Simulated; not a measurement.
# Cs2PbCl6, r2SCAN: a self-consistent calculation at fixed positions

Program: an electronic-structure code (development build), plane waves with its own PAW datasets. The cell is a known structure type with other elements put in, at an estimated volume. It was generated, and needn't be a real material.

## Input

Lengths are in Å, energies in eV and positions fractional. Keys for the starting density, mixing and convergence are left out.

```yaml
crystal:
  lattice:
    - [0.0, 5.115359, 5.115359]
    - [5.115359, 0.0, 5.115359]
    - [5.115359, 5.115359, 0.0]
  atoms:
    - { symbol: Cs, position: [0.25, 0.25, 0.25] }
    - { symbol: Cs, position: [0.75, 0.75, 0.75] }
    - { symbol: Pb, position: [0.0, 0.0, 0.0] }
    - { symbol: Cl, position: [0.76, 0.24, 0.24] }
    - { symbol: Cl, position: [0.24, 0.76, 0.24] }
    - { symbol: Cl, position: [0.24, 0.76, 0.76] }
    - { symbol: Cl, position: [0.76, 0.24, 0.76] }
    - { symbol: Cl, position: [0.24, 0.24, 0.76] }
    - { symbol: Cl, position: [0.76, 0.76, 0.24] }
kpoints:
  mp_grid: { grid: [3, 3, 3], shift: [0.0, 0.0, 0.0] }
magnetization:
  spin_polarized: false
scf:
  occupations: { method: fermi_dirac }
  lower_state_search: "off"
hamiltonian:
  pseudopotentials: { kind: paw }
  xc: r2scan
basis:
  ecutwfc: 500
```

## Result

- Free energy: -29807.9868 eV per cell, -3311.9985 eV per atom (its zero depends on the PAW datasets)
- Energy extrapolated to zero smearing: -29807.9868 eV per cell
- Valence electrons: 74
- k-points at the start of the run: 4
- Spin: not polarised

Electrons near each atom are the smooth valence density's integral over a sphere (radii in Å: Cs 1.40, Pb 1.40, Cl 1.28). The spheres may overlap, only waves up to 11 Å⁻¹ are summed, and the values aren't ionic charges.

| Atom | Electrons |
|---|---|
| Cs 1 | 6.69 |
| Cs 2 | 6.69 |
| Pb 3 | 12.13 |
| Cl 4 | 6.25 |
| Cl 5 | 6.25 |
| Cl 6 | 6.25 |
| Cl 7 | 6.25 |
| Cl 8 | 6.25 |
| Cl 9 | 6.25 |

Long-wave Fourier components of the smooth valence density, as its integral over the cell times exp(-iG·r), in electrons:

| h k l | d, Å | Re | Im |
|---|---|---|---|
| 0 0 1 | 5.907 | 13.6 | 0.00 |
| 0 1 0 | 5.907 | 13.6 | 0.00 |
| 1 0 0 | 5.907 | 13.6 | 0.00 |
| 1 1 1 | 5.907 | 13.6 | 0.00 |
| 0 1 1 | 5.115 | 10.1 | 0.00 |
| 1 0 1 | 5.115 | 10.1 | 0.00 |
| 1 1 0 | 5.115 | 10.1 | 0.00 |
| 1 1 2 | 3.617 | 8.18 | 0.00 |
| 1 2 1 | 3.617 | 8.18 | 0.00 |
| 1 -1 0 | 3.617 | 8.18 | 0.00 |
| 2 1 1 | 3.617 | 8.18 | 0.00 |
| 0 1 -1 | 3.617 | 8.18 | 0.00 |
| 1 0 -1 | 3.617 | 8.18 | 0.00 |
| 1 2 2 | 3.085 | 7.13 | 0.00 |

This state isn't known to be the ground state.
